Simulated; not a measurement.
# Pd4Li8O8, LDA: a self-consistent calculation at fixed positions

Program: an electronic-structure code (development build), plane waves with its own PAW datasets. The cell is a slab in vacuum. It was generated, and needn't be a real material.

## Input

Lengths are in Å, energies in eV and positions fractional. Keys for the starting density, mixing and convergence are left out.

```yaml
crystal:
  lattice:
    - [4.82237, 0.0, 0.0]
    - [2.547073, 4.69837, 0.0]
    - [0.0, 0.0, 25.61994646]
  atoms:
    - { symbol: Pd, position: [0.096028, 0.987742, 0.34339217] }
    - { symbol: Pd, position: [0.491787, 0.008809, 0.43189694] }
    - { symbol: Pd, position: [0.936691, 0.033028, 0.52312428] }
    - { symbol: Pd, position: [0.281025, 0.048577, 0.60738553] }
    - { symbol: Li, position: [0.378814, 0.447273, 0.33991446] }
    - { symbol: Li, position: [0.793859, 0.447368, 0.42883947] }
    - { symbol: Li, position: [0.094739, 0.505511, 0.51878719] }
    - { symbol: Li, position: [0.539378, 0.50536, 0.61526353] }
    - { symbol: Li, position: [0.868308, 0.511149, 0.34254265] }
    - { symbol: Li, position: [0.250661, 0.540485, 0.43522855] }
    - { symbol: Li, position: [0.605723, 0.577844, 0.5207136] }
    - { symbol: Li, position: [0.028035, 0.583662, 0.61660306] }
    - { symbol: O, position: [0.45609, 0.720708, 0.39020954] }
    - { symbol: O, position: [0.830212, 0.759032, 0.47765794] }
    - { symbol: O, position: [0.219501, 0.762985, 0.5621761] }
    - { symbol: O, position: [0.666364, 0.748603, 0.66008554] }
    - { symbol: O, position: [0.139385, 0.278993, 0.38370474] }
    - { symbol: O, position: [0.55885, 0.282051, 0.47633974] }
    - { symbol: O, position: [0.96001, 0.313126, 0.56925628] }
    - { symbol: O, position: [0.294733, 0.337262, 0.65819361] }
kpoints:
  mp_grid: { grid: [4, 4, 1], shift: [0.0, 0.0, 0.0] }
magnetization:
  spin_polarized: false
scf:
  occupations: { method: fermi_dirac }
hamiltonian:
  pseudopotentials: { kind: paw }
  xc: lda
basis:
  ecutwfc: 420
efield:
  axis: 3
  dipole_correction: true
```

## Result

- Free energy: -33428.9206 eV per cell, -1671.4460 eV per atom (its zero depends on the PAW datasets)
- Energy extrapolated to zero smearing: -33428.7029 eV per cell
- Valence electrons: 144
- k-points at the start of the run: 10
- Spin: not polarised

Electrons near each atom are the smooth valence density's integral over a sphere (radii in Å: Pd 1.40, Li 1.40, O 0.95). The spheres may overlap, only waves up to 11 Å⁻¹ are summed, and the values aren't ionic charges.

| Atom | Electrons |
|---|---|
| Pd 1 | 17.45 |
| Pd 2 | 17.82 |
| Pd 3 | 18.12 |
| Pd 4 | 17.73 |
| Li 5 | 2.87 |
| Li 6 | 3.83 |
| Li 7 | 4.14 |
| Li 8 | 3.27 |
| Li 9 | 3.79 |
| Li 10 | 3.76 |
| Li 11 | 3.53 |
| Li 12 | 4.26 |
| O 13 | 5.69 |
| O 14 | 5.70 |
| O 15 | 5.82 |
| O 16 | 5.33 |
| O 17 | 5.73 |
| O 18 | 5.68 |
| O 19 | 5.79 |
| O 20 | 5.41 |

Long-wave Fourier components of the smooth valence density, as its integral over the cell times exp(-iG·r), in electrons:

| h k l | d, Å | Re | Im |
|---|---|---|---|
| 0 0 1 | 25.620 | -115 | -5.89 |
| 0 0 2 | 12.810 | 49.0 | 5.45 |
| 0 0 3 | 8.540 | 9.21 | 0.88 |
| 0 0 4 | 6.405 | -28.8 | -6.63 |
| 0 0 5 | 5.124 | 13.8 | 6.15 |
| 0 1 0 | 4.698 | 33.4 | -4.20 |
| 0 1 1 | 4.621 | -26.1 | -3.33 |
| 0 1 -1 | 4.621 | -28.9 | 11.0 |
| 0 1 2 | 4.411 | 11.1 | 3.86 |
| 0 1 -2 | 4.411 | 16.2 | -9.18 |
| 1 1 0 | 4.340 | -2.50 | -20.1 |
| 1 1 1 | 4.279 | -0.29 | 3.10 |
| 1 1 -1 | 4.279 | 2.85 | 22.5 |
| 0 0 6 | 4.270 | 8.15 | -0.10 |

This state isn't known to be the ground state.
